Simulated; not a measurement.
# Cs4Sn2As4, a composed functional: a self-consistent calculation at fixed positions

Program: an electronic-structure code (development build), plane waves with its own PAW datasets. The cell is strained, with displaced atoms. It was generated, and needn't be a real material.

## Input

Lengths are in Å, energies in eV and positions fractional. Keys for the starting density, mixing and convergence are left out.

```yaml
crystal:
  lattice:
    - [0.031353, -0.018549, 6.929562]
    - [7.44694, -3.854956, 3.508143]
    - [7.452566, 3.925046, -3.44205]
  atoms:
    - { symbol: Cs, position: [0.34477, 0.01352, 0.689291] }
    - { symbol: Cs, position: [0.675841, 0.988373, 0.317233] }
    - { symbol: Cs, position: [0.135293, 0.704944, 0.994741] }
    - { symbol: Cs, position: [0.817582, 0.315755, 0.976301] }
    - { symbol: Sn, position: [0.232551, 0.488682, 0.499576] }
    - { symbol: Sn, position: [0.752206, 0.494013, 0.492479] }
    - { symbol: As, position: [0.323331, 0.76195, 0.429811] }
    - { symbol: As, position: [0.659094, 0.245686, 0.570336] }
    - { symbol: As, position: [0.15994, 0.438985, 0.769826] }
    - { symbol: As, position: [0.825812, 0.589027, 0.214942] }
kpoints:
  mp_grid: { grid: [4, 3, 3], shift: [0.0, 0.0, 0.5] }
magnetization:
  spin_polarized: false
scf:
  occupations: { method: fermi_dirac }
  lower_state_search: "off"
hamiltonian:
  pseudopotentials: { kind: paw }
  xc: { exchange: r2scan, correlation: pbe }
basis:
  ecutwfc: 500
```

## Result

- Free energy: -54280.2221 eV per cell, -5428.0222 eV per atom (its zero depends on the PAW datasets)
- Energy extrapolated to zero smearing: -54280.2219 eV per cell
- Valence electrons: 124
- k-points at the start of the run: 19
- Spin: not polarised

Electrons near each atom are the smooth valence density's integral over a sphere (radii in Å: Cs 1.40, Sn 1.40, As 1.40). The spheres may overlap, only waves up to 11 Å⁻¹ are summed, and the values aren't ionic charges.

| Atom | Electrons |
|---|---|
| Cs 1 | 6.70 |
| Cs 2 | 6.69 |
| Cs 3 | 6.69 |
| Cs 4 | 6.70 |
| Sn 5 | 12.33 |
| Sn 6 | 12.26 |
| As 7 | 14.04 |
| As 8 | 14.18 |
| As 9 | 14.07 |
| As 10 | 14.12 |

Long-wave Fourier components of the smooth valence density, as its integral over the cell times exp(-iG·r), in electrons:

| h k l | d, Å | Re | Im |
|---|---|---|---|
| 0 1 1 | 7.449 | 35.3 | 1.30 |
| 0 0 1 | 6.910 | -36.6 | 0.98 |
| 0 1 0 | 6.856 | -38.6 | 1.06 |
| 1 1 0 | 6.305 | -1.21 | 2.73 |
| 1 0 -1 | 6.261 | -0.73 | 2.09 |
| 1 1 -1 | 5.183 | -1.08 | -0.96 |
| 1 0 0 | 5.155 | 1.88 | 1.28 |
| 1 1 1 | 4.265 | -23.8 | -0.47 |
| 1 2 0 | 4.255 | 24.5 | -2.40 |
| 1 0 -2 | 4.254 | -24.6 | -0.82 |
| 1 -1 -1 | 4.213 | 24.3 | 2.20 |
| 0 1 2 | 4.201 | -23.4 | -1.40 |
| 0 2 1 | 4.165 | -23.9 | -1.28 |
| 1 2 1 | 4.054 | 1.11 | -2.67 |

This state isn't known to be the ground state.
